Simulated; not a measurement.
# Mg2Hf2N4, PBE: a self-consistent calculation at fixed positions

Program: an electronic-structure code (development build), plane waves with its own PAW datasets. The cell is a known structure type with other elements put in, then strained and with its atoms displaced. It was generated, and needn't be a real material.

## Input

Lengths are in Å, energies in eV and positions fractional. Keys for the starting density, mixing and convergence are left out.

```yaml
crystal:
  lattice:
    - [2.952231, -0.012053, -7.1e-05]
    - [-1.486548, 2.549062, -0.024659]
    - [-0.000258, -0.103353, 10.570043]
  atoms:
    - { symbol: Mg, position: [0.97257, 0.993229, 0.005585] }
    - { symbol: Mg, position: [0.992527, 0.996863, 0.511015] }
    - { symbol: Hf, position: [0.331878, 0.665841, 0.749717] }
    - { symbol: Hf, position: [0.605981, 0.286554, 0.248703] }
    - { symbol: "N", position: [0.310544, 0.665036, 0.138352] }
    - { symbol: "N", position: [0.659817, 0.336816, 0.628564] }
    - { symbol: "N", position: [0.33828, 0.688336, 0.367003] }
    - { symbol: "N", position: [0.690477, 0.341928, 0.852729] }
kpoints:
  mp_grid: { grid: [7, 7, 2], shift: [0.5, 0.0, 0.0] }
magnetization:
  spin_polarized: false
scf:
  occupations: { method: fermi_dirac }
  lower_state_search: "off"
hamiltonian:
  pseudopotentials: { kind: paw }
  xc: pbe
basis:
  ecutwfc: 420
```

## Result

- Free energy: -36832.9239 eV per cell, -4604.1155 eV per atom (its zero depends on the PAW datasets)
- Energy extrapolated to zero smearing: -36832.9215 eV per cell
- Valence electrons: 92
- k-points at the start of the run: 50
- Spin: not polarised

Electrons near each atom are the smooth valence density's integral over a sphere (radii in Å: Mg 1.40, Hf 1.40, N 1.02). The spheres may overlap, only waves up to 11 Å⁻¹ are summed, and the values aren't ionic charges.

| Atom | Electrons |
|---|---|
| Mg 1 | 9.45 |
| Mg 2 | 9.70 |
| Hf 3 | 25.21 |
| Hf 4 | 25.17 |
| N 5 | 5.24 |
| N 6 | 5.18 |
| N 7 | 5.13 |
| N 8 | 5.24 |

Long-wave Fourier components of the smooth valence density, as the integral over the cell of the density times exp(-iG·r), in electrons:

| h k l | d, Å | Re | Im |
|---|---|---|---|
| 0 0 1 | 10.569 | -0.43 | 0.40 |
| 0 0 2 | 5.284 | -30.2 | -2.39 |
| 0 0 3 | 3.523 | -1.18 | 0.42 |
| 0 0 4 | 2.642 | 33.0 | -3.19 |
| 1 -1 0 | 2.562 | -8.09 | 0.03 |
| 1 0 0 | 2.544 | -12.2 | -2.45 |
| 0 1 0 | 2.543 | -4.10 | -1.00 |
| 1 -1 1 | 2.496 | -19.7 | 0.19 |
| 1 -1 -1 | 2.485 | 19.2 | 1.51 |
| 0 1 -1 | 2.483 | 19.9 | 4.51 |
| 1 0 -1 | 2.479 | -14.0 | -3.95 |
| 1 0 1 | 2.468 | 15.2 | 5.41 |
| 0 1 1 | 2.461 | -20.1 | -4.28 |
| 1 -1 2 | 2.314 | 26.2 | 0.28 |

This state isn't known to be the ground state.
